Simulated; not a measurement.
# Ru2Cl6, a composed functional: a self-consistent calculation at fixed positions

Program: an electronic-structure code (development build), plane waves with its own PAW datasets. The cell is a known structure type with other elements put in, at an estimated volume. It was generated, and needn't be a real material.

## Input

Lengths are in Å, energies in eV and positions fractional. Keys for the starting density, mixing and convergence are left out.

```yaml
crystal:
  lattice:
    - [0.0, -3.311883, 4.93799]
    - [2.620436, -2.02531, -4.93799]
    - [6.745488, 0.0, 0.0]
  atoms:
    - { symbol: Ru, position: [0.6667, 0.3334, 0.9999] }
    - { symbol: Ru, position: [0.3333, 0.6666, 0.0001] }
    - { symbol: Cl, position: [0.59, 0.513, 0.231] }
    - { symbol: Cl, position: [0.256, 0.846, 0.231] }
    - { symbol: Cl, position: [0.923, 0.179, 0.231] }
    - { symbol: Cl, position: [0.41, 0.487, 0.769] }
    - { symbol: Cl, position: [0.744, 0.154, 0.769] }
    - { symbol: Cl, position: [0.077, 0.821, 0.769] }
kpoints:
  mp_grid: { grid: [4, 4, 3], shift: [0.0, 0.5, 0.0] }
magnetization:
  spin_polarized: false
scf:
  occupations: { method: fermi_dirac }
  lower_state_search: "off"
hamiltonian:
  pseudopotentials: { kind: paw }
  xc: { exchange: rpw86, correlation: lyp }
basis:
  ecutwfc: 420
```

## Result

- Free energy: -18420.0836 eV per cell, -2302.5105 eV per atom (its zero depends on the PAW datasets)
- Energy extrapolated to zero smearing: -18419.9215 eV per cell
- Valence electrons: 74
- k-points at the start of the run: 24
- Spin: not polarised

Electrons near each atom are the smooth valence density's integral over a sphere (radii in Å: Ru 1.40, Cl 1.28). The spheres may overlap, only waves up to 11 Å⁻¹ are summed, and the values aren't ionic charges.

| Atom | Electrons |
|---|---|
| Ru 1 | 15.06 |
| Ru 2 | 15.06 |
| Cl 3 | 6.24 |
| Cl 4 | 6.24 |
| Cl 5 | 6.24 |
| Cl 6 | 6.24 |
| Cl 7 | 6.24 |
| Cl 8 | 6.24 |

Long-wave Fourier components of the smooth valence density, as its integral over the cell times exp(-iG·r), in electrons:

| h k l | d, Å | Re | Im |
|---|---|---|---|
| 0 0 1 | 5.807 | 31.4 | 0.00 |
| 0 1 1 | 4.938 | -12.8 | 0.00 |
| 1 -1 0 | 4.938 | -12.8 | 0.00 |
| 1 0 0 | 4.938 | -12.8 | 0.00 |
| 0 1 0 | 4.433 | -12.2 | 0.00 |
| 1 -1 -1 | 4.433 | -12.2 | 0.00 |
| 1 0 1 | 4.433 | -12.2 | 0.00 |
| 0 1 2 | 3.325 | -10.3 | 0.00 |
| 1 -1 1 | 3.325 | -10.3 | 0.00 |
| 1 0 -1 | 3.325 | -10.3 | 0.00 |
| 1 -2 -1 | 2.973 | 8.74 | 0.00 |
| 2 -1 0 | 2.973 | 8.74 | 0.00 |
| 1 1 1 | 2.973 | 8.74 | 0.00 |
| 0 0 2 | 2.903 | -0.61 | 0.00 |

This state isn't known to be the ground state.
